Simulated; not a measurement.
# AgAsSe2, a composed functional: a self-consistent calculation at fixed positions

Program: an electronic-structure code (development build), plane waves with its own PAW datasets. The cell is strained, with displaced atoms. It was generated, and needn't be a real material.

## Input

Lengths are in Å, energies in eV and positions fractional. Keys for the starting density, mixing and convergence are left out.

```yaml
crystal:
  lattice:
    - [3.860284, 0.054492, 0.087292]
    - [-1.882951, 3.400907, 0.007051]
    - [-1.762973, 1.217026, 6.831176]
  atoms:
    - { symbol: Ag, position: [0.47332, 0.476112, 0.49395] }
    - { symbol: As, position: [0.064427, 0.068484, 0.999382] }
    - { symbol: Se, position: [0.241767, 0.833907, 0.755631] }
    - { symbol: Se, position: [0.749548, 0.306959, 0.216727] }
kpoints:
  mp_grid: { grid: [5, 5, 3], shift: [0.5, 0.5, 0.0] }
magnetization:
  spin_polarized: false
scf:
  occupations: { method: cold, width: 0.0317 }
  lower_state_search: "off"
hamiltonian:
  pseudopotentials: { kind: paw }
  xc:
    exchange: { pbe: { weight: 1.0, kappa: 1.088, mu: 0.1396 } }
    correlation: lda
basis:
  ecutwfc: 420
```

## Result

- Free energy: -23367.9550 eV per cell, -5841.9888 eV per atom (its zero depends on the PAW datasets)
- Energy extrapolated to zero smearing: -23367.9550 eV per cell
- Valence electrons: 66
- k-points at the start of the run: 38
- Spin: not polarised

Electrons near each atom are the smooth valence density's integral over a sphere (radii in Å: Ag 1.40, As 1.40, Se 1.40). The spheres may overlap, only waves up to 11 Å⁻¹ are summed, and the values aren't ionic charges.

| Atom | Electrons |
|---|---|
| Ag 1 | 17.96 |
| As 2 | 13.77 |
| Se 3 | 15.01 |
| Se 4 | 14.97 |

Long-wave Fourier components of the smooth valence density, as the integral over the cell of the density times exp(-iG·r), in electrons:

| h k l | d, Å | Re | Im |
|---|---|---|---|
| 0 0 1 | 6.851 | -0.20 | -0.26 |
| 0 0 2 | 3.425 | 1.97 | -2.81 |
| 1 0 0 | 3.384 | -3.08 | -6.41 |
| 0 1 0 | 3.364 | -2.00 | -7.35 |
| 0 1 1 | 3.279 | 1.66 | 6.03 |
| 1 -1 -1 | 3.268 | -7.81 | -1.38 |
| 1 -1 0 | 3.184 | 3.49 | -9.68 |
| 1 0 -1 | 3.178 | 0.26 | -1.06 |
| 1 0 1 | 2.907 | 42.2 | 1.15 |
| 0 1 -1 | 2.813 | 38.6 | -13.2 |
| 1 -1 -2 | 2.760 | 39.7 | 5.13 |
| 0 1 2 | 2.670 | -9.14 | -4.68 |
| 1 -1 1 | 2.615 | -2.53 | -0.49 |
| 1 0 -2 | 2.554 | -8.02 | -3.82 |

This state isn't known to be the ground state.
